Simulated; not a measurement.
# Pr2Ir4, PBE +U: a self-consistent calculation at fixed positions

Program: an electronic-structure code (development build), plane waves with its own PAW datasets. The cell is strained, with displaced atoms. It was generated, and needn't be a real material.

## Input

Lengths are in Å, energies in eV and positions fractional. Keys for the starting density, mixing and convergence are left out.

```yaml
crystal:
  lattice:
    - [-0.011352, 3.769373, 3.942784]
    - [3.651673, 0.170782, 3.76065]
    - [3.781315, 3.716882, 0.04114]
  atoms:
    - { symbol: Pr, position: [0.978269, 0.007984, 0.013414], spin: 2.0 }
    - { symbol: Pr, position: [0.244367, 0.265593, 0.238915], spin: 2.0 }
    - { symbol: Ir, position: [0.626686, 0.611337, 0.637041], spin: 1.0 }
    - { symbol: Ir, position: [0.122219, 0.61772, 0.640116], spin: 1.0 }
    - { symbol: Ir, position: [0.630452, 0.631603, 0.103008], spin: 1.0 }
    - { symbol: Ir, position: [0.643749, 0.116029, 0.621349], spin: 1.0 }
kpoints:
  mp_grid: { grid: [4, 4, 4], shift: [0.5, 0.5, 0.0] }
magnetization:
  spin_polarized: true
scf:
  occupations: { method: fermi_dirac, width: 0.0274 }
hamiltonian:
  pseudopotentials: { kind: paw }
  xc: pbe
  hubbard:
    projectors: all-electron-ortho-atomic
    sites: [{ species: Pr, l: f, u_eff: 7.27 }]
basis:
  ecutwfc: 420
```

## Result

- Free energy: -61611.5992 eV per cell, -10268.5999 eV per atom (its zero depends on the PAW datasets)
- Energy extrapolated to zero smearing: -61611.5958 eV per cell
- Valence electrons: 94
- k-points at the start of the run: 32
- Spin: collinear
- Total spin moment of the cell: about 4.0 μB

Electrons near each atom are the smooth valence density's integral over a sphere (radii in Å: Pr 1.40, Ir 1.40). The spheres may overlap, only waves up to 11 Å⁻¹ are summed, and the values aren't ionic charges. The spin moments are the program's own, from other spheres that don't overlap.

| Atom | Electrons | Spin moment, μB |
|---|---|---|
| Pr 1 | 10.67 | 1.99 |
| Pr 2 | 10.63 | 2.00 |
| Ir 3 | 16.30 | -0.03 |
| Ir 4 | 16.29 | -0.03 |
| Ir 5 | 16.34 | -0.05 |
| Ir 6 | 16.39 | -0.04 |

Long-wave Fourier components of the smooth valence density, as the integral over the cell of the density times exp(-iG·r), in electrons:

| h k l | d, Å | Re | Im |
|---|---|---|---|
| 1 0 0 | 4.401 | -8.08 | 12.8 |
| 1 1 1 | 4.390 | -10.1 | -9.94 |
| 0 0 1 | 4.324 | -6.85 | 12.0 |
| 0 1 0 | 4.127 | -11.0 | 9.16 |
| 1 1 0 | 3.824 | -0.03 | 1.13 |
| 0 1 1 | 3.719 | -2.63 | -0.87 |
| 1 0 1 | 3.651 | -2.40 | -0.37 |
| 2 1 1 | 2.724 | 9.29 | -0.04 |
| 1 0 -1 | 2.719 | 9.41 | 0.75 |
| 1 1 2 | 2.650 | 9.12 | -2.35 |
| 1 2 1 | 2.616 | 8.77 | -1.23 |
| 0 1 -1 | 2.564 | 8.33 | 3.17 |
| 1 -1 0 | 2.562 | 8.43 | 2.32 |
| 2 1 0 | 2.348 | 13.1 | 16.1 |

This state isn't known to be the ground state. An open f shell has many self-consistent states, and a run often ends in a higher one.
